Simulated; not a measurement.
# La3Os2O10S, r2SCAN: a self-consistent calculation at fixed positions

Program: an electronic-structure code (development build), plane waves with its own PAW datasets. The cell is a crystal's, with a point defect. It was generated, and needn't be a real material.

## Input

Lengths are in Å, energies in eV and positions fractional. Keys for the starting density, mixing and convergence are left out.

```yaml
crystal:
  lattice:
    - [3.976144, 4.156574, -0.035617]
    - [3.882228, -4.063272, -0.086285]
    - [3.103973, -0.004214, -6.3386]
  atoms:
    - { symbol: La, position: [0.493842, 0.533544, 0.013097] }
    - { symbol: La, position: [0.221589, 0.710183, 0.531212] }
    - { symbol: La, position: [0.764826, 0.218627, 0.494838] }
    - { symbol: Os, position: [0.117961, 0.125248, 0.803028] }
    - { symbol: Os, position: [0.864982, 0.835155, 0.17416] }
    - { symbol: O, position: [0.864619, 0.845415, 0.878822] }
    - { symbol: O, position: [0.146566, 0.120337, 0.103662] }
    - { symbol: O, position: [0.372949, 0.885328, 0.806788] }
    - { symbol: O, position: [0.083497, 0.600301, 0.224119] }
    - { symbol: O, position: [0.620536, 0.087124, 0.199051] }
    - { symbol: O, position: [0.879786, 0.398099, 0.7888] }
    - { symbol: O, position: [0.39215, 0.415981, 0.689192] }
    - { symbol: O, position: [0.611066, 0.625248, 0.259913] }
    - { symbol: O, position: [0.174423, 0.177331, 0.542164] }
    - { symbol: O, position: [0.806095, 0.798693, 0.48046] }
    - { symbol: S, position: [0.021917, 0.50937, 0.971678] }
kpoints:
  mp_grid: { grid: [4, 4, 3], shift: [0.0, 0.5, 0.0] }
magnetization:
  spin_polarized: false
scf:
  occupations: { method: fermi_dirac }
  lower_state_search: "off"
hamiltonian:
  pseudopotentials: { kind: paw }
  xc: r2scan
basis:
  ecutwfc: 500
```

## Result

- Free energy: -48184.3548 eV per cell, -3011.5222 eV per atom (its zero depends on the PAW datasets)
- Energy extrapolated to zero smearing: -48184.2729 eV per cell
- Valence electrons: 131
- k-points at the start of the run: 24
- Spin: not polarised

Electrons near each atom are the smooth valence density's integral over a sphere (radii in Å: La 1.40, Os 1.40, O 0.95, S 1.32). The spheres may overlap, only waves up to 11 Å⁻¹ are summed, and the values aren't ionic charges.

| Atom | Electrons |
|---|---|
| La 1 | 8.27 |
| La 2 | 8.33 |
| La 3 | 8.10 |
| Os 4 | 16.10 |
| Os 5 | 16.27 |
| O 6 | 5.81 |
| O 7 | 5.64 |
| O 8 | 5.70 |
| O 9 | 5.79 |
| O 10 | 5.63 |
| O 11 | 5.70 |
| O 12 | 5.81 |
| O 13 | 6.07 |
| O 14 | 5.94 |
| O 15 | 5.70 |
| S 16 | 5.47 |

Long-wave Fourier components of the smooth valence density, as its integral over the cell times exp(-iG·r), in electrons:

| h k l | d, Å | Re | Im |
|---|---|---|---|
| 0 0 1 | 6.289 | 8.46 | 3.04 |
| 1 0 0 | 5.401 | 20.7 | 1.07 |
| 0 1 0 | 5.261 | 6.07 | 6.65 |
| 1 0 1 | 5.034 | 26.2 | 4.31 |
| 0 1 1 | 4.982 | 19.1 | 5.65 |
| 1 -1 0 | 4.109 | 23.1 | 1.54 |
| 1 1 1 | 3.903 | 17.3 | 1.99 |
| 1 0 -1 | 3.543 | -14.6 | -1.76 |
| 1 1 0 | 3.501 | -1.76 | 0.11 |
| 0 1 -1 | 3.481 | -15.0 | 2.60 |
| 1 -1 -1 | 3.461 | 10.8 | -2.18 |
| 1 -1 1 | 3.419 | 8.21 | -2.37 |
| 0 1 2 | 3.244 | -4.46 | 0.38 |
| 1 0 2 | 3.241 | -3.59 | 1.84 |

This state isn't known to be the ground state.
